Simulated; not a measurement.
# Rh3Sc, PBE: a self-consistent calculation at fixed positions

Program: an electronic-structure code (development build), plane waves with its own PAW datasets. The cell is strained, with displaced atoms. It was generated, and needn't be a real material.

## Input

Lengths are in Å, energies in eV and positions fractional. Keys for the starting density, mixing and convergence are left out.

```yaml
crystal:
  lattice:
    - [3.903864, 0.001719, -0.076469]
    - [0.001719, 3.991869, 0.069205]
    - [-0.076469, 0.069205, 3.834591]
  atoms:
    - { symbol: Rh, position: [0.019764, 0.496988, 0.440662], spin: 1, spin_axis: [0.19296, -0.94351, 0.26937] }
    - { symbol: Rh, position: [0.518512, 0.97373, 0.522715], spin: 1, spin_axis: [-0.94574, 0.13199, -0.2969] }
    - { symbol: Rh, position: [0.449701, 0.532435, 0.999203], spin: 1, spin_axis: [0.72951, -0.28823, 0.62027] }
    - { symbol: Sc, position: [0.029141, 0.971013, 0.90746] }
kpoints:
  mp_grid: { grid: [5, 5, 5], shift: [0.0, 0.5, 0.5] }
magnetization:
  noncollinear: true
  spin_orbit: false
scf:
  occupations: { method: fermi_dirac }
hamiltonian:
  pseudopotentials: { kind: paw }
  xc: pbe
basis:
  ecutwfc: 420
```

## Result

- Free energy: -21345.6224 eV per cell, -5336.4056 eV per atom (its zero depends on the PAW datasets)
- Energy extrapolated to zero smearing: -21345.5609 eV per cell
- Valence electrons: 62
- k-points at the start of the run: 125
- Spin: spinor wavefunctions, with every site's spin moment under 0.01 μB

Electrons near each atom are the smooth valence density's integral over a sphere (radii in Å: Rh 1.40, Sc 1.40). The spheres may overlap, only waves up to 11 Å⁻¹ are summed, and the values aren't ionic charges.

| Atom | Electrons |
|---|---|
| Rh 1 | 16.44 |
| Rh 2 | 16.47 |
| Rh 3 | 16.51 |
| Sc 4 | 10.19 |

Long-wave Fourier components of the smooth valence density, as the integral over the cell of the density times exp(-iG·r), in electrons:

| h k l | d, Å | Re | Im |
|---|---|---|---|
| 0 1 0 | 3.990 | -5.13 | 5.96 |
| 1 0 0 | 3.902 | -4.59 | -5.51 |
| 0 0 1 | 3.831 | -5.31 | 1.50 |
| 0 1 1 | 2.813 | -6.35 | 9.86 |
| 1 1 0 | 2.792 | -4.09 | 1.70 |
| 1 0 -1 | 2.789 | -4.06 | -2.18 |
| 1 -1 0 | 2.787 | -5.32 | 7.06 |
| 0 1 -1 | 2.716 | -4.37 | -6.61 |
| 1 0 1 | 2.681 | -3.89 | -5.69 |
| 1 -1 -1 | 2.313 | 25.1 | -5.09 |
| 1 1 -1 | 2.260 | 26.7 | -3.90 |
| 1 1 1 | 2.253 | 27.2 | 4.86 |
| 1 -1 1 | 2.199 | 25.4 | 3.40 |
| 0 2 0 | 1.995 | 22.7 | 1.25 |

This state isn't known to be the ground state.
